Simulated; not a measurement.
# B3La3Pt6, r2SCAN: a self-consistent calculation at fixed positions

Program: an electronic-structure code (development build), plane waves with its own PAW datasets. The cell is disordered. It was generated, and needn't be a real material.

## Input

Lengths are in Å, energies in eV and positions fractional. Keys for the starting density, mixing and convergence are left out.

```yaml
crystal:
  lattice:
    - [5.995252, 1.223323, 0.702128]
    - [-1.128221, 5.299855, -0.542668]
    - [0.016082, 1.608261, 6.516165]
  atoms:
    - { symbol: B, position: [0.052032, 0.030831, 0.884689] }
    - { symbol: B, position: [0.071121, 0.604777, 0.180451] }
    - { symbol: B, position: [0.626147, 0.583864, 0.760781] }
    - { symbol: La, position: [0.008967, 0.05352, 0.495702] }
    - { symbol: La, position: [0.046659, 0.511944, 0.766415] }
    - { symbol: La, position: [0.372541, 0.276928, 0.085287] }
    - { symbol: Pt, position: [0.816631, 0.316952, 0.169221] }
    - { symbol: Pt, position: [0.374226, 0.811779, 0.911029] }
    - { symbol: Pt, position: [0.35662, 0.758947, 0.292585] }
    - { symbol: Pt, position: [0.780667, 0.597354, 0.438673] }
    - { symbol: Pt, position: [0.718439, 0.908257, 0.049822] }
    - { symbol: Pt, position: [0.421429, 0.203851, 0.654466] }
kpoints:
  mp_grid: { grid: [3, 4, 3], shift: [0.5, 0.5, 0.0] }
magnetization:
  spin_polarized: false
scf:
  occupations: { method: fermi_dirac, width: 0.0137 }
  lower_state_search: "off"
hamiltonian:
  pseudopotentials: { kind: paw }
  xc: r2scan
basis:
  ecutwfc: 500
```

## Result

- Free energy: -94485.8976 eV per cell, -7873.8248 eV per atom (its zero depends on the PAW datasets)
- Energy extrapolated to zero smearing: -94485.8957 eV per cell
- Valence electrons: 150
- k-points at the start of the run: 18
- Spin: not polarised

Electrons near each atom are the smooth valence density's integral over a sphere (radii in Å: B 1.15, La 1.40, Pt 1.40). The spheres may overlap, only waves up to 11 Å⁻¹ are summed, and the values aren't ionic charges.

| Atom | Electrons |
|---|---|
| B 1 | 2.64 |
| B 2 | 2.68 |
| B 3 | 2.57 |
| La 4 | 8.35 |
| La 5 | 8.44 |
| La 6 | 8.44 |
| Pt 7 | 17.27 |
| Pt 8 | 17.41 |
| Pt 9 | 17.17 |
| Pt 10 | 17.18 |
| Pt 11 | 17.16 |
| Pt 12 | 16.99 |

Long-wave Fourier components of the smooth valence density, as the integral over the cell of the density times exp(-iG·r), in electrons:

| h k l | d, Å | Re | Im |
|---|---|---|---|
| 0 0 1 | 6.558 | 11.3 | -12.8 |
| 1 0 0 | 6.074 | -15.2 | 5.44 |
| 0 1 0 | 5.390 | 1.77 | 10.4 |
| 1 0 1 | 4.875 | 9.42 | -5.60 |
| 0 1 1 | 4.486 | 22.7 | 11.3 |
| 1 0 -1 | 4.130 | -26.6 | 5.95 |
| 1 -1 0 | 4.119 | -17.2 | -1.76 |
| 1 1 0 | 3.949 | -6.55 | -17.7 |
| 0 1 -1 | 3.903 | 5.39 | -0.80 |
| 1 1 1 | 3.750 | -10.8 | -11.5 |
| 1 -1 1 | 3.495 | -4.42 | 36.7 |
| 1 -1 -1 | 3.482 | -27.1 | 15.8 |
| 0 0 2 | 3.279 | 2.52 | -5.32 |
| 1 0 2 | 3.108 | 14.1 | 17.9 |

This state isn't known to be the ground state.
